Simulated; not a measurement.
# Ag4As8Ce4, a composed functional: a self-consistent calculation at fixed positions

Program: an electronic-structure code (development build), plane waves with its own PAW datasets. The cell is a slab in vacuum. It was generated, and needn't be a real material.

## Input

Lengths are in Å, energies in eV and positions fractional. Keys for the starting density, mixing and convergence are left out.

```yaml
crystal:
  lattice:
    - [4.065896, 0.0, 0.0]
    - [0.314414, -4.076023, 0.0]
    - [0.0, 0.0, 30.187229]
  atoms:
    - { symbol: Ag, position: [0.192566, 0.837051, 0.212496] }
    - { symbol: Ag, position: [0.134678, 0.908438, 0.554553] }
    - { symbol: Ag, position: [0.717314, 0.275031, 0.203538] }
    - { symbol: Ag, position: [0.621257, 0.369703, 0.556375] }
    - { symbol: As, position: [0.214785, 0.315229, 0.270317] }
    - { symbol: As, position: [0.120832, 0.41241, 0.608902] }
    - { symbol: As, position: [0.705294, 0.829934, 0.156883] }
    - { symbol: As, position: [0.656836, 0.935996, 0.497924] }
    - { symbol: Ce, position: [0.178883, 0.278048, 0.120834] }
    - { symbol: Ce, position: [0.196403, 0.342618, 0.461813] }
    - { symbol: Ce, position: [0.697488, 0.851213, 0.303278] }
    - { symbol: Ce, position: [0.585116, 0.91614, 0.656547] }
    - { symbol: As, position: [0.235523, 0.766799, 0.040039] }
    - { symbol: As, position: [0.197209, 0.829766, 0.387232] }
    - { symbol: As, position: [0.729998, 0.251764, 0.041579] }
    - { symbol: As, position: [0.685909, 0.41092, 0.385528] }
kpoints:
  mp_grid: { grid: [5, 5, 1], shift: [0.5, 0.5, 0.0] }
magnetization:
  spin_polarized: false
scf:
  occupations: { method: fermi_dirac, width: 0.0292 }
  lower_state_search: "off"
hamiltonian:
  pseudopotentials: { kind: paw }
  xc:
    exchange: { pbe: { weight: 1.0, kappa: 0.61, mu: 0.2183 } }
    correlation: pbesol
basis:
  ecutwfc: 420
```

## Result

- Free energy: -95566.3260 eV per cell, -5972.8954 eV per atom (its zero depends on the PAW datasets)
- Energy extrapolated to zero smearing: -95566.2746 eV per cell
- Valence electrons: 244
- k-points at the start of the run: 13
- Spin: not polarised

Electrons near each atom are the smooth valence density's integral over a sphere (radii in Å: Ag 1.40, As 1.40, Ce 1.40). The spheres may overlap, only waves up to 11 Å⁻¹ are summed, and the values aren't ionic charges.

| Atom | Electrons |
|---|---|
| Ag 1 | 18.31 |
| Ag 2 | 18.28 |
| Ag 3 | 18.38 |
| Ag 4 | 18.30 |
| As 5 | 14.19 |
| As 6 | 14.23 |
| As 7 | 14.42 |
| As 8 | 14.31 |
| Ce 9 | 9.35 |
| Ce 10 | 9.41 |
| Ce 11 | 9.33 |
| Ce 12 | 9.27 |
| As 13 | 13.78 |
| As 14 | 14.04 |
| As 15 | 13.81 |
| As 16 | 14.03 |

Long-wave Fourier components of the smooth valence density, as its integral over the cell times exp(-iG·r), in electrons:

| h k l | d, Å | Re | Im |
|---|---|---|---|
| 0 0 1 | 30.187 | -52.9 | -81.1 |
| 0 0 2 | 15.094 | 21.4 | -61.4 |
| 0 0 3 | 10.062 | -19.8 | 28.3 |
| 0 0 4 | 7.547 | 5.71 | -17.2 |
| 0 0 5 | 6.037 | 43.2 | -2.74 |
| 0 0 6 | 5.031 | -6.47 | -56.6 |
| 0 0 7 | 4.312 | -7.49 | -3.44 |
| 0 1 0 | 4.076 | 11.3 | -6.49 |
| 1 0 0 | 4.054 | -1.24 | -1.81 |
| 0 1 1 | 4.039 | 2.17 | -3.53 |
| 0 1 -1 | 4.039 | 2.03 | 8.50 |
| 1 0 1 | 4.018 | 4.40 | 2.60 |
| 1 0 -1 | 4.018 | 1.54 | 5.59 |
| 0 1 2 | 3.935 | -6.39 | -9.03 |

This state isn't known to be the ground state.
